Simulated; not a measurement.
# HoBi2O4Br, PBE: a self-consistent calculation at fixed positions

Program: an electronic-structure code (development build), plane waves with its own PAW datasets. The cell is disordered. It was generated, and needn't be a real material.

## Input

Lengths are in Å, energies in eV and positions fractional. Keys for the starting density, mixing and convergence are left out.

```yaml
crystal:
  lattice:
    - [4.786018, -0.02221, -0.52596]
    - [-0.618518, 5.686814, 0.721613]
    - [0.568685, -0.475101, 5.337964]
  atoms:
    - { symbol: Ho, position: [0.461921, 0.974188, 0.2002] }
    - { symbol: Bi, position: [0.023898, 0.278736, 0.896381] }
    - { symbol: Bi, position: [0.702919, 0.672426, 0.706973] }
    - { symbol: O, position: [0.748882, 0.330176, 0.451254] }
    - { symbol: O, position: [0.209004, 0.69913, 0.821882] }
    - { symbol: O, position: [0.120999, 0.963483, 0.620909] }
    - { symbol: O, position: [0.130365, 0.262188, 0.442463] }
    - { symbol: Br, position: [0.910114, 0.639345, 0.205591] }
kpoints:
  mp_grid: { grid: [4, 3, 4], shift: [0.5, 0.0, 0.0] }
magnetization:
  spin_polarized: false
scf:
  occupations: { method: fermi_dirac }
  lower_state_search: "off"
hamiltonian:
  pseudopotentials: { kind: paw }
  xc: pbe
basis:
  ecutwfc: 420
```

## Result

- Free energy: -41154.0940 eV per cell, -5144.2617 eV per atom (its zero depends on the PAW datasets)
- Energy extrapolated to zero smearing: -41153.6991 eV per cell
- Valence electrons: 82
- k-points at the start of the run: 24
- Spin: not polarised

Electrons near each atom are the smooth valence density's integral over a sphere (radii in Å: Ho 1.40, Bi 1.40, O 0.95, Br 1.40). The spheres may overlap, only waves up to 11 Å⁻¹ are summed, and the values aren't ionic charges.

| Atom | Electrons |
|---|---|
| Ho 1 | 18.81 |
| Bi 2 | 12.70 |
| Bi 3 | 12.67 |
| O 4 | 5.44 |
| O 5 | 5.49 |
| O 6 | 5.39 |
| O 7 | 5.34 |
| Br 8 | 6.21 |

Long-wave Fourier components of the smooth valence density, as its integral over the cell times exp(-iG·r), in electrons:

| h k l | d, Å | Re | Im |
|---|---|---|---|
| 0 1 0 | 5.719 | 7.00 | 1.90 |
| 0 0 1 | 5.387 | 1.22 | 1.80 |
| 1 0 0 | 4.777 | 4.16 | 0.16 |
| 0 1 1 | 3.972 | -2.91 | -13.4 |
| 1 -1 0 | 3.915 | -10.1 | -0.05 |
| 0 1 -1 | 3.872 | 7.52 | 16.7 |
| 1 0 1 | 3.575 | -3.06 | 11.2 |
| 1 0 -1 | 3.574 | 1.80 | -21.1 |
| 1 1 0 | 3.460 | -17.6 | -24.4 |
| 1 -1 -1 | 3.193 | -5.00 | -11.3 |
| 1 -1 1 | 3.141 | -14.2 | 26.5 |
| 1 1 1 | 2.932 | -3.42 | 14.7 |
| 1 1 -1 | 2.891 | -9.71 | -12.0 |
| 0 2 0 | 2.859 | -5.34 | 1.80 |

This state isn't known to be the ground state.
